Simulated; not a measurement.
# O6Ru3LuBa2, PBE: a self-consistent calculation at fixed positions

Program: an electronic-structure code (development build), plane waves with its own PAW datasets. The cell is a slab in vacuum. It was generated, and needn't be a real material.

## Input

Lengths are in Å, energies in eV and positions fractional. Keys for the starting density, mixing and convergence are left out.

```yaml
crystal:
  lattice:
    - [3.866827, 0.0, 0.0]
    - [0.005553, 11.67162, 0.0]
    - [0.0, 0.0, 15.359245]
  atoms:
    - { symbol: O, position: [0.970579, 0.141221, 0.06825] }
    - { symbol: O, position: [0.053754, 0.852771, 0.063382] }
    - { symbol: Ru, position: [0.975175, 0.365898, 0.066498] }
    - { symbol: Ru, position: [0.979258, 0.634922, 0.061269] }
    - { symbol: Lu, position: [0.484818, 0.497733, 0.170659] }
    - { symbol: Ba, position: [0.507361, 0.195548, 0.176401] }
    - { symbol: Ba, position: [0.519438, 0.800765, 0.18275] }
    - { symbol: Ru, position: [0.998792, 0.004754, 0.046814] }
    - { symbol: O, position: [0.979181, 0.390163, 0.17495] }
    - { symbol: O, position: [0.490992, 0.386604, 0.057115] }
    - { symbol: O, position: [0.013587, 0.62153, 0.183314] }
    - { symbol: O, position: [0.495198, 0.611896, 0.054777] }
kpoints:
  mp_grid: { grid: [5, 2, 1], shift: [0.5, 0.0, 0.0] }
magnetization:
  spin_polarized: false
scf:
  occupations: { method: fermi_dirac }
  lower_state_search: "off"
hamiltonian:
  pseudopotentials: { kind: paw }
  xc: pbe
basis:
  ecutwfc: 420
```

## Result

- Free energy: -47667.6574 eV per cell, -3972.3048 eV per atom (its zero depends on the PAW datasets)
- Energy extrapolated to zero smearing: -47667.4755 eV per cell
- Valence electrons: 129
- k-points at the start of the run: 6
- Spin: not polarised

Electrons near each atom are the smooth valence density's integral over a sphere (radii in Å: O 0.95, Ru 1.40, Lu 1.40, Ba 1.40). The spheres may overlap, only waves up to 11 Å⁻¹ are summed, and the values aren't ionic charges.

| Atom | Electrons |
|---|---|
| O 1 | 5.87 |
| O 2 | 5.65 |
| Ru 3 | 16.08 |
| Ru 4 | 15.53 |
| Lu 5 | 23.12 |
| Ba 6 | 7.42 |
| Ba 7 | 7.38 |
| Ru 8 | 16.14 |
| O 9 | 5.89 |
| O 10 | 5.75 |
| O 11 | 5.69 |
| O 12 | 5.72 |

Long-wave Fourier components of the smooth valence density, as its integral over the cell times exp(-iG·r), in electrons:

| h k l | d, Å | Re | Im |
|---|---|---|---|
| 0 0 1 | 15.359 | 91.0 | -74.9 |
| 0 1 0 | 11.672 | -33.7 | -0.24 |
| 0 1 1 | 9.293 | -18.7 | 26.8 |
| 0 1 -1 | 9.293 | -18.1 | -27.8 |
| 0 0 2 | 7.680 | 19.1 | -86.5 |
| 0 1 2 | 6.415 | 9.94 | 27.6 |
| 0 1 -2 | 6.415 | 12.8 | -28.1 |
| 0 2 0 | 5.836 | 21.9 | -0.62 |
| 0 2 1 | 5.455 | 15.8 | -13.5 |
| 0 2 -1 | 5.455 | 15.3 | 12.1 |
| 0 0 3 | 5.120 | -18.3 | -47.6 |
| 0 1 3 | 4.689 | 22.9 | 5.75 |
| 0 1 -3 | 4.689 | 26.8 | -2.92 |
| 0 2 2 | 4.646 | 2.45 | -16.1 |

This state isn't known to be the ground state.
